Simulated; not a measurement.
# Ce2Al2B2, a composed functional: a self-consistent calculation at fixed positions

Program: an electronic-structure code (development build), plane waves with its own PAW datasets. The cell is a known structure type with other elements put in, at an estimated volume. It was generated, and needn't be a real material.

## Input

Lengths are in Å, energies in eV and positions fractional. Keys for the starting density, mixing and convergence are left out.

```yaml
crystal:
  lattice:
    - [3.653711, 0.0, 0.0]
    - [1.826855, -7.954101, 0.0]
    - [0.0, 0.0, -3.528583]
  atoms:
    - { symbol: Ce, position: [0.0891, 0.8218, 0.75] }
    - { symbol: Ce, position: [0.9109, 0.1782, 0.25] }
    - { symbol: Al, position: [0.304, 0.392, 0.75] }
    - { symbol: Al, position: [0.696, 0.608, 0.25] }
    - { symbol: B, position: [0.465, 0.07, 0.75] }
    - { symbol: B, position: [0.535, 0.93, 0.25] }
kpoints:
  mp_grid: { grid: [5, 3, 5], shift: [0.0, 0.5, 0.5] }
magnetization:
  spin_polarized: false
scf:
  occupations: { method: fermi_dirac }
  lower_state_search: "off"
hamiltonian:
  pseudopotentials: { kind: paw }
  xc: { exchange: rpbe, correlation: lda }
basis:
  ecutwfc: 420
```

## Result

- Free energy: -14730.4410 eV per cell, -2455.0735 eV per atom (its zero depends on the PAW datasets)
- Energy extrapolated to zero smearing: -14730.2842 eV per cell
- Valence electrons: 36
- k-points at the start of the run: 24
- Spin: not polarised

Electrons near each atom are the smooth valence density's integral over a sphere (radii in Å: Ce 1.40, Al 1.40, B 1.15). The spheres may overlap, only waves up to 11 Å⁻¹ are summed, and the values aren't ionic charges.

| Atom | Electrons |
|---|---|
| Ce 1 | 9.61 |
| Ce 2 | 9.61 |
| Al 3 | 2.01 |
| Al 4 | 2.01 |
| B 5 | 2.81 |
| B 6 | 2.81 |

Long-wave Fourier components of the smooth valence density, as its integral over the cell times exp(-iG·r), in electrons:

| h k l | d, Å | Re | Im |
|---|---|---|---|
| 0 1 0 | 7.954 | 10.2 | 0.00 |
| 0 2 0 | 3.977 | -5.29 | 0.00 |
| 1 1 0 | 3.561 | 6.03 | 0.00 |
| 1 0 0 | 3.561 | 6.04 | 0.00 |
| 0 1 1 | 3.225 | -7.01 | 0.00 |
| 0 1 -1 | 3.225 | 7.01 | 0.00 |
| 1 2 0 | 3.009 | -2.34 | 0.00 |
| 1 -1 0 | 3.009 | -2.34 | 0.00 |
| 0 3 0 | 2.651 | -6.37 | 0.00 |
| 0 2 1 | 2.639 | -4.20 | 0.00 |
| 0 2 -1 | 2.639 | 4.20 | 0.00 |
| 1 0 1 | 2.506 | 4.01 | 0.00 |
| 1 0 -1 | 2.506 | -4.01 | 0.00 |
| 1 1 1 | 2.506 | -4.01 | 0.00 |

This state isn't known to be the ground state.
